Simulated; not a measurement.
# FeN, r2SCAN +U: a self-consistent calculation at fixed positions

Program: an electronic-structure code (development build), plane waves with its own PAW datasets. The cell is a known structure type with other elements put in, at an estimated volume. It was generated, and needn't be a real material.

## Input

Lengths are in Å, energies in eV and positions fractional. Keys for the starting density, mixing and convergence are left out.

```yaml
crystal:
  lattice:
    - [0.0, 2.15326678, 2.15326678]
    - [2.15326678, 0.0, 2.15326678]
    - [2.15326678, 2.15326678, 0.0]
  atoms:
    - { symbol: Fe, position: [0.0, 0.0, 0.0], spin: 5.0 }
    - { symbol: "N", position: [0.5, 0.5, 0.5] }
kpoints:
  mp_grid: { grid: [7, 7, 7], shift: [0.0, 0.0, 0.0] }
magnetization:
  spin_polarized: true
scf:
  occupations: { method: fermi_dirac, width: 0.0702 }
hamiltonian:
  pseudopotentials: { kind: paw }
  xc: r2scan
  hubbard:
    projectors: all-electron-ortho-atomic
    sites: [{ species: Fe, l: d, u_eff: 1.83 }]
basis:
  ecutwfc: 500
```

## Result

- Free energy: -4869.4847 eV per cell, -2434.7424 eV per atom (its zero depends on the PAW datasets)
- Energy extrapolated to zero smearing: -4869.4781 eV per cell
- Valence electrons: 21
- k-points at the start of the run: 20
- Spin: collinear
- Total spin moment of the cell: about 4.6 μB

Electrons near each atom are the smooth valence density's integral over a sphere (radii in Å: Fe 1.40, N 1.02). The spheres may overlap, only waves up to 11 Å⁻¹ are summed, and the values aren't ionic charges. The spin moments are the program's own, from other spheres that don't overlap.

| Atom | Electrons | Spin moment, μB |
|---|---|---|
| Fe 1 | 15.51 | 3.83 |
| N 2 | 4.92 | 0.47 |

Eigenvalues of the Hubbard occupation matrices (spin up; spin down):

- Fe 1 3d: 0.97 0.97 1.00 1.00 1.00; 0.16 0.16 0.16 0.28 0.28

Long-wave Fourier components of the smooth valence density, as its integral over the cell times exp(-iG·r), in electrons:

| h k l | d, Å | Re | Im |
|---|---|---|---|
| 0 0 1 | 2.486 | 7.09 | 0.00 |
| 0 1 0 | 2.486 | 7.09 | 0.00 |
| 1 0 0 | 2.486 | 7.09 | 0.00 |
| 1 1 1 | 2.486 | 7.09 | 0.00 |
| 0 1 1 | 2.153 | 11.3 | 0.00 |
| 1 0 1 | 2.153 | 11.3 | 0.00 |
| 1 1 0 | 2.153 | 11.3 | 0.00 |
| 0 1 -1 | 1.523 | 7.15 | 0.00 |
| 1 0 -1 | 1.523 | 7.15 | 0.00 |
| 1 1 2 | 1.523 | 7.15 | 0.00 |
| 1 2 1 | 1.523 | 7.15 | 0.00 |
| 1 -1 0 | 1.523 | 7.15 | 0.00 |
| 2 1 1 | 1.523 | 7.15 | 0.00 |
| 0 1 2 | 1.298 | 4.12 | 0.00 |

This state isn't known to be the ground state.
